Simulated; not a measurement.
# GeBaP2O8, r2SCAN: a self-consistent calculation at fixed positions

Program: an electronic-structure code (development build), plane waves with its own PAW datasets. The cell is a known structure type with other elements put in, then strained and with its atoms displaced. It was generated, and needn't be a real material.

## Input

Lengths are in Å, energies in eV and positions fractional. Keys for the starting density, mixing and convergence are left out.

```yaml
crystal:
  lattice:
    - [3.967318, 2.509024, -0.03545]
    - [4.008498, -2.572911, -0.031106]
    - [0.590476, 0.002051, -7.402434]
  atoms:
    - { symbol: Ge, position: [0.991358, 0.999569, 0.999677] }
    - { symbol: Ba, position: [0.998365, 0.995583, 0.499414] }
    - { symbol: P, position: [0.362346, 0.372604, 0.795172] }
    - { symbol: P, position: [0.639811, 0.625111, 0.198939] }
    - { symbol: O, position: [0.237295, 0.22596, 0.951255] }
    - { symbol: O, position: [0.775909, 0.776201, 0.043396] }
    - { symbol: O, position: [0.302412, 0.310156, 0.600412] }
    - { symbol: O, position: [0.68655, 0.69717, 0.393855] }
    - { symbol: O, position: [0.715405, 0.238022, 0.817489] }
    - { symbol: O, position: [0.769931, 0.265639, 0.183258] }
    - { symbol: O, position: [0.270316, 0.775516, 0.181804] }
    - { symbol: O, position: [0.24229, 0.739492, 0.813994] }
kpoints:
  mp_grid: { grid: [4, 4, 3], shift: [0.5, 0.5, 0.5] }
magnetization:
  spin_polarized: false
scf:
  occupations: { method: fermi_dirac, width: 0.0332 }
  lower_state_search: "off"
hamiltonian:
  pseudopotentials: { kind: paw }
  xc: r2scan
basis:
  ecutwfc: 500
```

## Result

- Free energy: -16343.6321 eV per cell, -1361.9693 eV per atom (its zero depends on the PAW datasets)
- Energy extrapolated to zero smearing: -16343.6321 eV per cell
- Valence electrons: 82
- k-points at the start of the run: 24
- Spin: not polarised

Electrons near each atom are the smooth valence density's integral over a sphere (radii in Å: Ge 1.40, Ba 1.40, P 1.39, O 0.95). The spheres may overlap, only waves up to 11 Å⁻¹ are summed, and the values aren't ionic charges.

| Atom | Electrons |
|---|---|
| Ge 1 | 14.68 |
| Ba 2 | 7.38 |
| P 3 | 9.50 |
| P 4 | 9.16 |
| O 5 | 6.00 |
| O 6 | 6.03 |
| O 7 | 5.86 |
| O 8 | 5.87 |
| O 9 | 6.02 |
| O 10 | 5.97 |
| O 11 | 5.96 |
| O 12 | 5.93 |

Long-wave Fourier components of the smooth valence density, as the integral over the cell of the density times exp(-iG·r), in electrons:

| h k l | d, Å | Re | Im |
|---|---|---|---|
| 0 0 1 | 7.397 | 18.2 | 0.13 |
| 0 1 0 | 4.312 | 11.3 | 0.19 |
| 1 0 0 | 4.250 | 9.76 | 0.32 |
| 1 1 0 | 3.972 | 17.6 | 0.68 |
| 0 1 1 | 3.803 | 20.9 | -0.38 |
| 1 0 1 | 3.765 | 20.4 | 0.13 |
| 0 0 2 | 3.699 | 9.28 | 0.21 |
| 0 1 -1 | 3.653 | -2.13 | 0.25 |
| 1 1 1 | 3.635 | -1.14 | 0.58 |
| 1 0 -1 | 3.610 | -3.19 | 1.40 |
| 1 1 -1 | 3.378 | 20.7 | 0.58 |
| 0 1 2 | 2.874 | 12.0 | 0.09 |
| 1 0 2 | 2.860 | 12.0 | -0.42 |
| 1 1 2 | 2.834 | -5.27 | 1.14 |

This state isn't known to be the ground state.
